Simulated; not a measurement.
# NBiCa3, r2SCAN with spin-orbit coupling: a self-consistent calculation at fixed positions

Program: an electronic-structure code (development build), plane waves with its own PAW datasets. The cell is a known structure type with other elements put in, then strained and with its atoms displaced. It was generated, and needn't be a real material.

## Input

Lengths are in Å, energies in eV and positions fractional. Keys for the starting density, mixing and convergence are left out.

```yaml
crystal:
  lattice:
    - [4.881044, -0.038484, 0.050121]
    - [-0.038484, 4.945886, 0.085868]
    - [0.050121, 0.085868, 4.942594]
  atoms:
    - { symbol: "N", position: [0.462063, 0.507375, 0.474569] }
    - { symbol: Bi, position: [0.981004, 0.991153, 0.010458] }
    - { symbol: Ca, position: [0.003832, 0.494755, 0.500866] }
    - { symbol: Ca, position: [0.528715, 0.006846, 0.473107] }
    - { symbol: Ca, position: [0.556306, 0.494235, 0.006205] }
kpoints:
  mp_grid: { grid: [4, 4, 4], shift: [0.5, 0.0, 0.5] }
magnetization:
  noncollinear: true
  spin_orbit: true
scf:
  occupations: { method: cold, width: 0.0388 }
hamiltonian:
  pseudopotentials: { kind: paw_fr }
  xc: r2scan
basis:
  ecutwfc: 500
```

## Result

- Free energy: -18230.9042 eV per cell, -3646.1808 eV per atom (its zero depends on the PAW datasets)
- Energy extrapolated to zero smearing: -18230.9042 eV per cell
- Valence electrons: 50
- k-points at the start of the run: 32
- Spin: spinor wavefunctions, with every site's spin moment under 0.01 μB

Electrons near each atom are the smooth valence density's integral over a sphere (radii in Å: N 1.02, Bi 1.40, Ca 1.40). The spheres may overlap, only waves up to 11 Å⁻¹ are summed, and the values aren't ionic charges.

| Atom | Electrons |
|---|---|
| N 1 | 4.77 |
| Bi 2 | 13.09 |
| Ca 3 | 8.56 |
| Ca 4 | 8.49 |
| Ca 5 | 8.52 |

Long-wave Fourier components of the smooth valence density, as the integral over the cell of the density times exp(-iG·r), in electrons:

| h k l | d, Å | Re | Im |
|---|---|---|---|
| 0 1 0 | 4.943 | -0.62 | 0.01 |
| 0 0 1 | 4.940 | -0.47 | -3.08 |
| 1 0 0 | 4.880 | 0.01 | 4.13 |
| 0 1 1 | 3.557 | 7.26 | -0.23 |
| 1 0 1 | 3.508 | 7.26 | 4.63 |
| 1 -1 0 | 3.501 | 6.50 | 0.58 |
| 1 1 0 | 3.445 | 6.59 | 1.75 |
| 1 0 -1 | 3.436 | 6.68 | 1.92 |
| 0 1 -1 | 3.434 | 6.96 | 1.36 |
| 1 1 1 | 2.879 | 20.2 | -2.53 |
| 1 -1 -1 | 2.870 | 19.7 | -3.22 |
| 1 -1 1 | 2.843 | 20.0 | -3.87 |
| 1 1 -1 | 2.775 | 18.8 | -1.77 |
| 0 2 0 | 2.472 | 23.0 | 0.67 |

This state isn't known to be the ground state.
